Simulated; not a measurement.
# Rb2Br6W, a composed functional: a self-consistent calculation at fixed positions

Program: an electronic-structure code (development build), plane waves with its own PAW datasets. The cell is strained, with displaced atoms. It was generated, and needn't be a real material.

## Input

Lengths are in Å, energies in eV and positions fractional. Keys for the starting density, mixing and convergence are left out.

```yaml
crystal:
  lattice:
    - [-0.253875, 5.188696, 5.385452]
    - [4.990509, -0.073127, 5.204705]
    - [4.983708, 5.001147, -0.066326]
  atoms:
    - { symbol: Rb, position: [0.26936, 0.25634, 0.256825] }
    - { symbol: Rb, position: [0.744298, 0.739782, 0.766802] }
    - { symbol: Br, position: [0.782373, 0.223021, 0.252827] }
    - { symbol: Br, position: [0.234907, 0.795968, 0.234466] }
    - { symbol: Br, position: [0.272253, 0.747575, 0.744782] }
    - { symbol: Br, position: [0.762217, 0.249331, 0.75468] }
    - { symbol: Br, position: [0.208618, 0.256628, 0.751785] }
    - { symbol: Br, position: [0.727485, 0.794767, 0.238326] }
    - { symbol: W, position: [0.996187, 0.989724, 0.011943] }
kpoints:
  mp_grid: { grid: [3, 3, 3], shift: [0.0, 0.0, 0.0] }
magnetization:
  spin_polarized: false
scf:
  occupations: { method: tetrahedron }
  lower_state_search: "off"
hamiltonian:
  pseudopotentials: { kind: paw }
  xc: { exchange: { rpw86: 0.58, rpbe: 0.42 }, correlation: pbe }
basis:
  ecutwfc: 420
```

## Result

- Free energy: -33859.2530 eV per cell, -3762.1392 eV per atom (its zero depends on the PAW datasets)
- Valence electrons: 74
- k-points at the start of the run: 14
- Spin: not polarised

Electrons near each atom are the smooth valence density's integral over a sphere (radii in Å: Rb 1.40, Br 1.40, W 1.40). The spheres may overlap, only waves up to 11 Å⁻¹ are summed, and the values aren't ionic charges.

| Atom | Electrons |
|---|---|
| Rb 1 | 7.45 |
| Rb 2 | 7.45 |
| Br 3 | 6.20 |
| Br 4 | 6.21 |
| Br 5 | 6.10 |
| Br 6 | 6.15 |
| Br 7 | 6.15 |
| Br 8 | 6.15 |
| W 9 | 12.43 |

Long-wave Fourier components of the smooth valence density, as its integral over the cell times exp(-iG·r), in electrons:

| h k l | d, Å | Re | Im |
|---|---|---|---|
| 1 0 0 | 6.232 | 12.6 | 0.39 |
| 0 1 0 | 5.955 | 14.6 | 0.29 |
| 0 0 1 | 5.934 | 12.8 | -0.74 |
| 1 1 1 | 5.834 | 14.6 | 0.12 |
| 1 1 0 | 5.323 | 8.36 | -1.27 |
| 1 0 1 | 5.126 | 7.94 | 1.23 |
| 0 1 1 | 5.105 | 7.92 | -2.79 |
| 1 0 -1 | 3.773 | 11.6 | 1.12 |
| 2 1 1 | 3.730 | 11.4 | -4.48 |
| 1 -1 0 | 3.711 | 11.4 | 2.74 |
| 0 1 -1 | 3.656 | 11.5 | 5.58 |
| 1 2 1 | 3.602 | 11.0 | -1.53 |
| 1 1 2 | 3.530 | 10.7 | -0.62 |
| 2 1 0 | 3.264 | 8.35 | 0.34 |

This state isn't known to be the ground state.
